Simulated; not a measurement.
# Na2Pt2F4O4, r2SCAN: a self-consistent calculation at fixed positions

Program: an electronic-structure code (development build), plane waves with its own PAW datasets. The cell is a slab in vacuum. It was generated, and needn't be a real material.

## Input

Lengths are in Å, energies in eV and positions fractional. Keys for the starting density, mixing and convergence are left out.

```yaml
crystal:
  lattice:
    - [6.219732, 0.0, 0.0]
    - [-2.265428, -6.807158, 0.0]
    - [0.0, 0.0, 18.89653206]
  atoms:
    - { symbol: Na, position: [0.617036, 0.211345, 0.54635297] }
    - { symbol: Na, position: [0.360392, 0.793799, 0.45385234] }
    - { symbol: Pt, position: [0.137256, 0.217296, 0.45525621] }
    - { symbol: Pt, position: [0.835472, 0.78539, 0.54778617] }
    - { symbol: F, position: [0.602989, 0.884704, 0.54444464] }
    - { symbol: F, position: [0.366487, 0.116917, 0.45250907] }
    - { symbol: F, position: [0.118327, 0.754725, 0.54211788] }
    - { symbol: F, position: [0.852087, 0.239611, 0.44981799] }
    - { symbol: O, position: [0.901194, 0.860546, 0.45260879] }
    - { symbol: O, position: [0.075581, 0.144531, 0.54607337] }
    - { symbol: O, position: [0.686384, 0.559063, 0.55018201] }
    - { symbol: O, position: [0.279086, 0.445224, 0.45730793] }
kpoints:
  mp_grid: { grid: [3, 3, 1], shift: [0.0, 0.0, 0.0] }
magnetization:
  spin_polarized: false
scf:
  occupations: { method: fermi_dirac }
  lower_state_search: "off"
hamiltonian:
  pseudopotentials: { kind: paw }
  xc: r2scan
efield:
  axis: 3
  dipole_correction: true
basis:
  ecutwfc: 500
```

## Result

- Free energy: -33550.0166 eV per cell, -2795.8347 eV per atom (its zero depends on the PAW datasets)
- Energy extrapolated to zero smearing: -33549.8660 eV per cell
- Valence electrons: 106
- k-points at the start of the run: 5
- Spin: not polarised

Electrons near each atom are the smooth valence density's integral over a sphere (radii in Å: Na 1.40, Pt 1.40, F 0.96, O 0.95). The spheres may overlap, only waves up to 11 Å⁻¹ are summed, and the values aren't ionic charges.

| Atom | Electrons |
|---|---|
| Na 1 | 8.24 |
| Na 2 | 8.29 |
| Pt 3 | 18.82 |
| Pt 4 | 18.60 |
| F 5 | 6.85 |
| F 6 | 6.86 |
| F 7 | 6.80 |
| F 8 | 6.80 |
| O 9 | 5.57 |
| O 10 | 5.66 |
| O 11 | 5.95 |
| O 12 | 5.95 |

Long-wave Fourier components of the smooth valence density, as its integral over the cell times exp(-iG·r), in electrons:

| h k l | d, Å | Re | Im |
|---|---|---|---|
| 0 0 1 | 18.896 | -101 | 0.09 |
| 0 0 2 | 9.448 | 85.0 | -0.14 |
| 0 1 0 | 6.807 | 18.0 | -0.08 |
| 0 1 1 | 6.404 | -26.4 | -0.32 |
| 0 1 -1 | 6.404 | -7.88 | 0.47 |
| 0 0 3 | 6.299 | -62.3 | 0.12 |
| 1 0 0 | 5.902 | 12.4 | 1.02 |
| 1 0 1 | 5.633 | -22.8 | -1.84 |
| 1 0 -1 | 5.633 | -0.54 | 0.33 |
| 0 1 2 | 5.523 | 31.6 | 0.63 |
| 0 1 -2 | 5.523 | -2.47 | -0.75 |
| 1 -1 0 | 5.378 | 19.9 | 2.28 |
| 1 -1 1 | 5.173 | -13.0 | -1.09 |
| 1 -1 -1 | 5.173 | -24.4 | -3.33 |

This state isn't known to be the ground state.
